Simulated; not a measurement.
# Y2Pd4Sn2, HSE06: a self-consistent calculation at fixed positions

Program: an electronic-structure code (development build), plane waves with its own PAW datasets. The cell is strained, with displaced atoms. It was generated, and needn't be a real material.

## Input

Lengths are in Å, energies in eV and positions fractional. Keys for the starting density, mixing and convergence are left out.

```yaml
crystal:
  lattice:
    - [-3.420846, 0.008533, 3.347526]
    - [3.344582, -0.084173, 3.271261]
    - [-0.092705, 6.736711, -0.07564]
  atoms:
    - { symbol: "Y", position: [0.968153, 0.010891, 0.490248] }
    - { symbol: "Y", position: [0.485477, 0.512822, 0.032693] }
    - { symbol: Pd, position: [0.002808, 0.498655, 0.245758] }
    - { symbol: Pd, position: [0.521583, 0.988644, 0.746853] }
    - { symbol: Pd, position: [0.02018, 0.496181, 0.747554] }
    - { symbol: Pd, position: [0.482511, 0.980912, 0.258336] }
    - { symbol: Sn, position: [0.994702, 0.01333, 0.988793] }
    - { symbol: Sn, position: [0.506768, 0.496795, 0.500082] }
kpoints:
  mp_grid: { grid: [2, 2, 2], shift: [0, 0, 0] }
magnetization:
  spin_polarized: false
scf:
  occupations: { method: fermi_dirac }
hamiltonian:
  pseudopotentials: { kind: paw }
  xc: hse06
basis:
  ecutwfc: 420
```

## Result

The hybrid ran on the mesh above. Its free energy and density were then corrected to a 4×4×3 mesh, by adding the change that a PBE run showed between the two meshes.

- Free energy: -47667.6583 eV per cell, -5958.4573 eV per atom (its zero depends on the PAW datasets)
- Valence electrons: 122
- k-points at the start of the run: 8
- Spin: not polarised

Electrons near each atom are the smooth valence density's integral over a sphere (radii in Å: Y 1.40, Pd 1.40, Sn 1.40). The spheres may overlap, only waves up to 11 Å⁻¹ are summed, and the values aren't ionic charges.

| Atom | Electrons |
|---|---|
| Y 1 | 8.98 |
| Y 2 | 8.99 |
| Pd 3 | 17.47 |
| Pd 4 | 17.39 |
| Pd 5 | 17.38 |
| Pd 6 | 17.48 |
| Sn 7 | 12.32 |
| Sn 8 | 12.35 |

Long-wave Fourier components of the smooth valence density, as the integral over the cell of the density times exp(-iG·r), in electrons:

| h k l | d, Å | Re | Im |
|---|---|---|---|
| 0 0 1 | 6.734 | -1.21 | -1.53 |
| 1 0 0 | 4.785 | -0.01 | -0.10 |
| 0 1 0 | 4.675 | -0.17 | 1.34 |
| 1 0 1 | 3.906 | 5.73 | -0.41 |
| 0 1 -1 | 3.906 | 4.19 | -1.46 |
| 1 0 -1 | 3.895 | 9.65 | -3.58 |
| 0 1 1 | 3.778 | 6.22 | 1.97 |
| 1 -1 0 | 3.381 | -21.2 | 8.16 |
| 0 0 2 | 3.367 | -21.7 | -0.66 |
| 1 1 0 | 3.308 | -20.7 | -0.47 |
| 1 -1 1 | 3.056 | -2.94 | 0.45 |
| 1 1 -1 | 2.997 | 5.05 | 0.31 |
| 1 -1 -1 | 2.988 | 4.19 | 1.31 |
| 1 1 1 | 2.942 | -3.78 | -1.77 |

This state isn't known to be the ground state.
